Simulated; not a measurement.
# Ti2S6, PBE: a self-consistent calculation at fixed positions

Program: an electronic-structure code (development build), plane waves with its own PAW datasets. The cell is strained, with displaced atoms. It was generated, and needn't be a real material.

## Input

Lengths are in Å, energies in eV and positions fractional. Keys for the starting density, mixing and convergence are left out.

```yaml
crystal:
  lattice:
    - [4.983346, -0.034442, -0.011938]
    - [-0.02352, 3.426107, -0.034623]
    - [-1.188839, -0.080781, 8.911259]
  atoms:
    - { symbol: Ti, position: [0.283654, 0.276035, 0.161408] }
    - { symbol: Ti, position: [0.722678, 0.736772, 0.822466] }
    - { symbol: S, position: [0.466697, 0.274318, 0.691837] }
    - { symbol: S, position: [0.542133, 0.718322, 0.304142] }
    - { symbol: S, position: [0.755215, 0.215891, 0.030582] }
    - { symbol: S, position: [0.25487, 0.743587, 0.926723] }
    - { symbol: S, position: [0.889429, 0.207918, 0.65586] }
    - { symbol: S, position: [0.118499, 0.720235, 0.306723] }
kpoints:
  mp_grid: { grid: [4, 5, 2], shift: [0.0, 0.0, 0.0] }
magnetization:
  spin_polarized: false
scf:
  occupations: { method: fermi_dirac }
  lower_state_search: "off"
hamiltonian:
  pseudopotentials: { kind: paw }
  xc: pbe
basis:
  ecutwfc: 420
```

## Result

- Free energy: -10418.2989 eV per cell, -1302.2874 eV per atom (its zero depends on the PAW datasets)
- Energy extrapolated to zero smearing: -10418.2731 eV per cell
- Valence electrons: 60
- k-points at the start of the run: 22
- Spin: not polarised

Electrons near each atom are the smooth valence density's integral over a sphere (radii in Å: Ti 1.40, S 1.32). The spheres may overlap, only waves up to 11 Å⁻¹ are summed, and the values aren't ionic charges.

| Atom | Electrons |
|---|---|
| Ti 1 | 11.15 |
| Ti 2 | 11.19 |
| S 3 | 5.46 |
| S 4 | 5.48 |
| S 5 | 5.30 |
| S 6 | 5.25 |
| S 7 | 5.33 |
| S 8 | 5.50 |

Long-wave Fourier components of the smooth valence density, as its integral over the cell times exp(-iG·r), in electrons:

| h k l | d, Å | Re | Im |
|---|---|---|---|
| 0 0 1 | 8.907 | 12.4 | 1.32 |
| 1 0 0 | 4.938 | -5.57 | 0.19 |
| 1 0 -1 | 4.589 | 14.6 | -0.92 |
| 0 0 2 | 4.454 | -14.1 | -0.52 |
| 1 0 1 | 4.091 | -17.3 | -0.97 |
| 1 0 -2 | 3.554 | 11.0 | 0.71 |
| 0 1 0 | 3.425 | -2.33 | 0.18 |
| 0 1 -1 | 3.219 | 4.57 | -1.78 |
| 0 1 1 | 3.176 | -5.24 | 1.38 |
| 1 0 2 | 3.105 | -3.78 | 0.03 |
| 0 0 3 | 2.969 | -2.69 | 0.82 |
| 1 -1 0 | 2.836 | 8.11 | 1.75 |
| 1 1 0 | 2.793 | -5.49 | 1.88 |
| 1 -1 -1 | 2.751 | 2.73 | -0.23 |

This state isn't known to be the ground state.
